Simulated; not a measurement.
# Mn5Sn5Ir5, PBE: a self-consistent calculation at fixed positions

Program: an electronic-structure code (development build), plane waves with its own PAW datasets. The cell is a slab in vacuum. It was generated, and needn't be a real material.

## Input

Lengths are in Å, energies in eV and positions fractional. Keys for the starting density, mixing and convergence are left out.

```yaml
crystal:
  lattice:
    - [6.24142, 0.0, 0.0]
    - [-0.000655, -4.445142, 0.0]
    - [0.0, 0.0, 25.9528739]
  atoms:
    - { symbol: Mn, position: [0.257222, 0.222594, 0.32751672] }
    - { symbol: Mn, position: [0.758283, 0.759815, 0.41585703] }
    - { symbol: Mn, position: [0.247694, 0.267181, 0.50228544] }
    - { symbol: Mn, position: [0.738606, 0.743554, 0.5866873] }
    - { symbol: Mn, position: [0.257636, 0.210593, 0.67090805] }
    - { symbol: Sn, position: [0.487012, 0.729556, 0.32773215] }
    - { symbol: Sn, position: [0.013818, 0.245121, 0.41313451] }
    - { symbol: Sn, position: [0.518346, 0.70861, 0.49590636] }
    - { symbol: Sn, position: [0.997872, 0.219719, 0.58866639] }
    - { symbol: Sn, position: [0.509123, 0.744184, 0.66907575] }
    - { symbol: Ir, position: [0.738017, 0.254294, 0.33015233] }
    - { symbol: Ir, position: [0.238083, 0.743876, 0.42037899] }
    - { symbol: Ir, position: [0.746927, 0.21944, 0.50155954] }
    - { symbol: Ir, position: [0.244081, 0.716113, 0.58069746] }
    - { symbol: Ir, position: [0.770218, 0.230453, 0.67248329] }
kpoints:
  mp_grid: { grid: [3, 4, 1], shift: [0.5, 0.0, 0.0] }
magnetization:
  spin_polarized: false
scf:
  occupations: { method: fermi_dirac }
  lower_state_search: "off"
hamiltonian:
  pseudopotentials: { kind: paw }
  xc: pbe
efield:
  axis: 3
  dipole_correction: true
basis:
  ecutwfc: 420
```

## Result

- Free energy: -109273.5465 eV per cell, -7284.9031 eV per atom (its zero depends on the PAW datasets)
- Energy extrapolated to zero smearing: -109272.7941 eV per cell
- Valence electrons: 230
- k-points at the start of the run: 7
- Spin: not polarised

Electrons near each atom are the smooth valence density's integral over a sphere (radii in Å: Mn 1.40, Sn 1.40, Ir 1.40). The spheres may overlap, only waves up to 11 Å⁻¹ are summed, and the values aren't ionic charges.

| Atom | Electrons |
|---|---|
| Mn 1 | 14.08 |
| Mn 2 | 14.17 |
| Mn 3 | 14.17 |
| Mn 4 | 14.19 |
| Mn 5 | 14.04 |
| Sn 6 | 12.37 |
| Sn 7 | 12.51 |
| Sn 8 | 12.60 |
| Sn 9 | 12.53 |
| Sn 10 | 12.38 |
| Ir 11 | 15.67 |
| Ir 12 | 15.83 |
| Ir 13 | 15.79 |
| Ir 14 | 15.74 |
| Ir 15 | 15.70 |

Long-wave Fourier components of the smooth valence density, as the integral over the cell of the density times exp(-iG·r), in electrons:

| h k l | d, Å | Re | Im |
|---|---|---|---|
| 0 0 1 | 25.953 | -168 | 0.39 |
| 0 0 2 | 12.976 | 39.5 | -0.69 |
| 0 0 3 | 8.651 | 44.1 | 0.45 |
| 0 0 4 | 6.488 | -34.2 | 0.65 |
| 1 0 0 | 6.241 | -11.2 | 1.53 |
| 1 0 1 | 6.068 | -0.08 | 1.69 |
| 1 0 -1 | 6.068 | 4.26 | -2.39 |
| 1 0 2 | 5.625 | 14.3 | -2.64 |
| 1 0 -2 | 5.625 | 10.6 | -0.64 |
| 0 0 5 | 5.191 | -18.3 | -2.14 |
| 1 0 3 | 5.062 | -9.57 | -0.22 |
| 1 0 -3 | 5.062 | -10.3 | 4.17 |
| 1 0 4 | 4.498 | -16.2 | 3.20 |
| 1 0 -4 | 4.498 | -13.0 | -4.22 |

This state isn't known to be the ground state. Spin polarisation was switched off, and a magnetic state may lie much lower.
